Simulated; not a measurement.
# Y2Si2Li2, a composed functional: a self-consistent calculation at fixed positions

Program: an electronic-structure code (development build), plane waves with its own PAW datasets. The cell is a known structure type with other elements put in, at an estimated volume. It was generated, and needn't be a real material.

## Input

Lengths are in Å, energies in eV and positions fractional. Keys for the starting density, mixing and convergence are left out.

```yaml
crystal:
  lattice:
    - [3.961327, 0.0, 0.0]
    - [1.980663, -5.106055, 0.0]
    - [0.0, 0.0, -5.660724]
  atoms:
    - { symbol: "Y", position: [0.3058, 0.3884, 0.75] }
    - { symbol: "Y", position: [0.6942, 0.6116, 0.25] }
    - { symbol: Si, position: [0.5992, 0.8016, 0.75] }
    - { symbol: Si, position: [0.4008, 0.1984, 0.25] }
    - { symbol: Li, position: [0.0, 0.0, 0.0] }
    - { symbol: Li, position: [0.0, 0.0, 0.5] }
kpoints:
  mp_grid: { grid: [3, 2, 2], shift: [0, 0, 0] }
magnetization:
  spin_polarized: false
scf:
  occupations: { method: fermi_dirac }
hamiltonian:
  pseudopotentials: { kind: paw }
  xc: { exchange: pbe, correlation: pbe, exx: { coeff: 0.368 } }
basis:
  ecutwfc: 420
```

## Result

The hybrid ran on the mesh above. Its free energy and density were then corrected to a 5×4×3 mesh, by adding the change that a PBE run showed between the two meshes.

- Free energy: -9389.4568 eV per cell, -1564.9095 eV per atom (its zero depends on the PAW datasets)
- Valence electrons: 36
- k-points at the start of the run: 8
- Spin: not polarised

Electrons near each atom are the smooth valence density's integral over a sphere (radii in Å: Y 1.40, Si 1.40, Li 1.40). The spheres may overlap, only waves up to 11 Å⁻¹ are summed, and the values aren't ionic charges.

| Atom | Electrons |
|---|---|
| Y 1 | 8.84 |
| Y 2 | 8.84 |
| Si 3 | 3.35 |
| Si 4 | 3.35 |
| Li 5 | 2.97 |
| Li 6 | 2.97 |

Long-wave Fourier components of the smooth valence density, as the integral over the cell of the density times exp(-iG·r), in electrons:

| h k l | d, Å | Re | Im |
|---|---|---|---|
| 0 1 0 | 5.106 | -5.85 | 0.00 |
| 0 1 1 | 3.792 | 4.67 | 0.00 |
| 0 1 -1 | 3.792 | -4.67 | 0.00 |
| 1 1 0 | 3.693 | -3.21 | 0.00 |
| 1 0 0 | 3.693 | -3.20 | 0.00 |
| 1 0 1 | 3.093 | 8.73 | 0.00 |
| 1 0 -1 | 3.093 | -8.73 | 0.00 |
| 1 1 1 | 3.093 | -8.73 | 0.00 |
| 1 1 -1 | 3.093 | 8.73 | 0.00 |
| 0 0 2 | 2.830 | -7.71 | 0.00 |
| 1 2 0 | 2.582 | 11.5 | 0.00 |
| 1 -1 0 | 2.582 | 11.5 | 0.00 |
| 0 2 0 | 2.553 | 4.20 | 0.00 |
| 0 1 2 | 2.475 | 9.22 | 0.00 |

This state isn't known to be the ground state.
